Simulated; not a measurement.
# Se3In, r2SCAN: a self-consistent calculation at fixed positions

Program: an electronic-structure code (development build), plane waves with its own PAW datasets. The system is an isolated atom, molecule or cluster in a periodic box.

## Input

Lengths are in Å, energies in eV and positions fractional. Keys for the starting density, mixing and convergence are left out.

```yaml
crystal:
  lattice:
    - [13.894265, 0.0, 0.0]
    - [0.0, 15.195223, 0.0]
    - [0.0, 0.0, 12.825662]
  atoms:
    - { symbol: Se, position: [0.598695477, 0.503236309, 0.434740241] }
    - { symbol: Se, position: [0.544114992, 0.366946334, 0.527162132] }
    - { symbol: Se, position: [0.566003779, 0.610327703, 0.565259759] }
    - { symbol: In, position: [0.401304523, 0.633053666, 0.442436865] }
kpoints:
  mp_grid: { grid: [1, 1, 1], shift: [0.0, 0.0, 0.0] }
magnetization:
  spin_polarized: true
scf:
  occupations: { method: fermi_dirac }
hamiltonian:
  pseudopotentials: { kind: paw }
  xc: r2scan
basis:
  ecutwfc: 500
```

## Result

- Free energy: -22044.3492 eV per cell, -5511.0873 eV per atom (its zero depends on the PAW datasets)
- Energy extrapolated to zero smearing: -22044.3393 eV per cell
- Valence electrons: 61
- k-points at the start of the run: 1
- Spin: collinear
- Total spin moment of the cell: about 1.0 μB

Electrons near each atom are the smooth valence density's integral over a sphere (radii in Å: Se 1.40, In 1.40). The spheres may overlap, only waves up to 11 Å⁻¹ are summed, and the values aren't ionic charges. The spin moments are the program's own, from other spheres that don't overlap.

| Atom | Electrons | Spin moment, μB |
|---|---|---|
| Se 1 | 14.83 | 0.10 |
| Se 2 | 14.70 | 0.41 |
| Se 3 | 14.92 | 0.01 |
| In 4 | 11.23 | 0.01 |

Long-wave Fourier components of the smooth valence density, as its integral over the cell times exp(-iG·r), in electrons:

| h k l | d, Å | Re | Im |
|---|---|---|---|
| 0 1 0 | 15.195 | -46.8 | 7.92 |
| 1 0 0 | 13.894 | -52.4 | 12.6 |
| 0 0 1 | 12.826 | -55.7 | -1.65 |
| 1 1 0 | 10.254 | 44.1 | -17.4 |
| 1 -1 0 | 10.254 | 35.8 | -6.30 |
| 0 1 1 | 9.801 | 43.9 | -3.99 |
| 0 1 -1 | 9.801 | 41.3 | -8.82 |
| 1 0 1 | 9.424 | 45.7 | -11.2 |
| 1 0 -1 | 9.424 | 50.1 | -11.8 |
| 1 1 1 | 8.009 | -40.7 | 11.1 |
| 1 1 -1 | 8.009 | -40.1 | 19.0 |
| 1 -1 1 | 8.009 | -31.1 | 8.05 |
| 1 -1 -1 | 8.009 | -33.9 | 4.82 |
| 0 2 0 | 7.598 | 14.9 | -12.0 |

This state isn't known to be the ground state.
